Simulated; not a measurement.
# PrHg, LDA +U with spin-orbit coupling: a self-consistent calculation at fixed positions

Program: an electronic-structure code (development build), plane waves with its own PAW datasets. The cell matches entry 1523854 of the Crystallography Open Database, at 1.016 times its volume per atom.

## Input

Lengths are in Å, energies in eV and positions fractional. Keys for the starting density, mixing and convergence are left out.

```yaml
crystal:
  lattice:
    - [3.81865, 0.0, 0.0]
    - [0.0, 3.81865, 0.0]
    - [0.0, 0.0, 3.81865]
  atoms:
    - { symbol: Pr, position: [0.5, 0.5, 0.5] }
    - { symbol: Hg, position: [0.0, 0.0, 0.0] }
kpoints:
  mp_grid: { grid: [5, 5, 5], shift: [0.5, 0.5, 0.5] }
magnetization:
  noncollinear: true
  spin_orbit: true
scf:
  occupations: { method: fermi_dirac, width: 0.0273 }
hamiltonian:
  pseudopotentials: { kind: paw_fr }
  xc: lda
  hubbard:
    projectors: all-electron-ortho-atomic
    sites: [{ species: Hg, l: d, u_eff: 3.37 }]
basis:
  ecutwfc: 420
```

## Result

- Free energy: -20319.9229 eV per cell, -10159.9615 eV per atom (its zero depends on the PAW datasets)
- Energy extrapolated to zero smearing: -20319.8888 eV per cell
- Valence electrons: 33
- k-points at the start of the run: 10
- Spin: spinor wavefunctions, with every site's spin moment under 0.01 μB

Electrons near each atom are the smooth valence density's integral over a sphere (radii in Å: Pr 1.40, Hg 1.40). The spheres may overlap, only waves up to 11 Å⁻¹ are summed, and the values aren't ionic charges.

| Atom | Electrons |
|---|---|
| Pr 1 | 10.38 |
| Hg 2 | 18.70 |

Eigenvalues of the Hubbard occupation matrices (spin and orbital together):

- Hg 2 5d: 0.98 0.98 0.98 0.98 0.98 0.98 0.99 0.99 0.99 0.99

Long-wave Fourier components of the smooth valence density, as its integral over the cell times exp(-iG·r), in electrons:

| h k l | d, Å | Re | Im |
|---|---|---|---|
| 0 0 1 | 3.819 | 7.41 | 0.00 |
| 0 1 0 | 3.819 | 7.41 | 0.00 |
| 1 0 0 | 3.819 | 7.41 | 0.00 |
| 0 1 1 | 2.700 | 16.1 | 0.00 |
| 0 1 -1 | 2.700 | 16.1 | 0.00 |
| 1 0 1 | 2.700 | 16.1 | 0.00 |
| 1 0 -1 | 2.700 | 16.1 | 0.00 |
| 1 1 0 | 2.700 | 16.1 | 0.00 |
| 1 -1 0 | 2.700 | 16.1 | 0.00 |
| 1 1 1 | 2.205 | 5.54 | 0.00 |
| 1 1 -1 | 2.205 | 5.54 | 0.00 |
| 1 -1 1 | 2.205 | 5.54 | 0.00 |
| 1 -1 -1 | 2.205 | 5.54 | 0.00 |
| 0 0 2 | 1.909 | 9.24 | 0.00 |

A later search on this cell and these settings reached a state 245 meV per atom lower, so the state above isn't the ground state. An open f shell has many self-consistent states, and a run often ends in a higher one.
